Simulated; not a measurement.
# AuLa, PBE: a self-consistent calculation at fixed positions

Program: an electronic-structure code (development build), plane waves with its own PAW datasets. The cell is a known structure type with other elements put in, then strained and with its atoms displaced. It was generated, and needn't be a real material.

## Input

Lengths are in Å, energies in eV and positions fractional. Keys for the starting density, mixing and convergence are left out.

```yaml
crystal:
  lattice:
    - [3.7345, 0.00677, 0.006963]
    - [0.00677, 3.710187, 0.001376]
    - [0.006963, 0.001376, 3.722258]
  atoms:
    - { symbol: Au, position: [0.984948, 0.001389, 0.015981] }
    - { symbol: La, position: [0.507808, 0.511322, 0.503843] }
kpoints:
  mp_grid: { grid: [5, 5, 5], shift: [0.0, 0.0, 0.0] }
magnetization:
  spin_polarized: false
scf:
  occupations: { method: fermi_dirac }
  lower_state_search: "off"
hamiltonian:
  pseudopotentials: { kind: paw }
  xc: pbe
basis:
  ecutwfc: 420
```

## Result

- Free energy: -19400.9707 eV per cell, -9700.4854 eV per atom (its zero depends on the PAW datasets)
- Energy extrapolated to zero smearing: -19400.9414 eV per cell
- Valence electrons: 30
- k-points at the start of the run: 63
- Spin: not polarised

Electrons near each atom are the smooth valence density's integral over a sphere (radii in Å: Au 1.40, La 1.40). The spheres may overlap, only waves up to 11 Å⁻¹ are summed, and the values aren't ionic charges.

| Atom | Electrons |
|---|---|
| Au 1 | 17.88 |
| La 2 | 8.23 |

Long-wave Fourier components of the smooth valence density, as its integral over the cell times exp(-iG·r), in electrons:

| h k l | d, Å | Re | Im |
|---|---|---|---|
| 1 0 0 | 3.735 | 8.29 | 1.59 |
| 0 0 1 | 3.722 | 8.28 | -1.26 |
| 0 1 0 | 3.710 | 8.36 | 0.27 |
| 1 0 1 | 2.641 | 13.4 | -0.29 |
| 1 1 0 | 2.637 | 13.3 | 0.52 |
| 1 0 -1 | 2.631 | 13.1 | 1.92 |
| 0 1 1 | 2.629 | 13.2 | -1.41 |
| 1 -1 0 | 2.627 | 13.3 | 1.13 |
| 0 1 -1 | 2.627 | 13.3 | 0.80 |
| 1 1 1 | 2.155 | 5.93 | 0.16 |
| 1 -1 1 | 2.149 | 5.89 | 0.03 |
| 1 1 -1 | 2.148 | 5.77 | 1.63 |
| 1 -1 -1 | 2.144 | 5.72 | 1.49 |
| 2 0 0 | 1.867 | 7.10 | 1.08 |

This state isn't known to be the ground state.
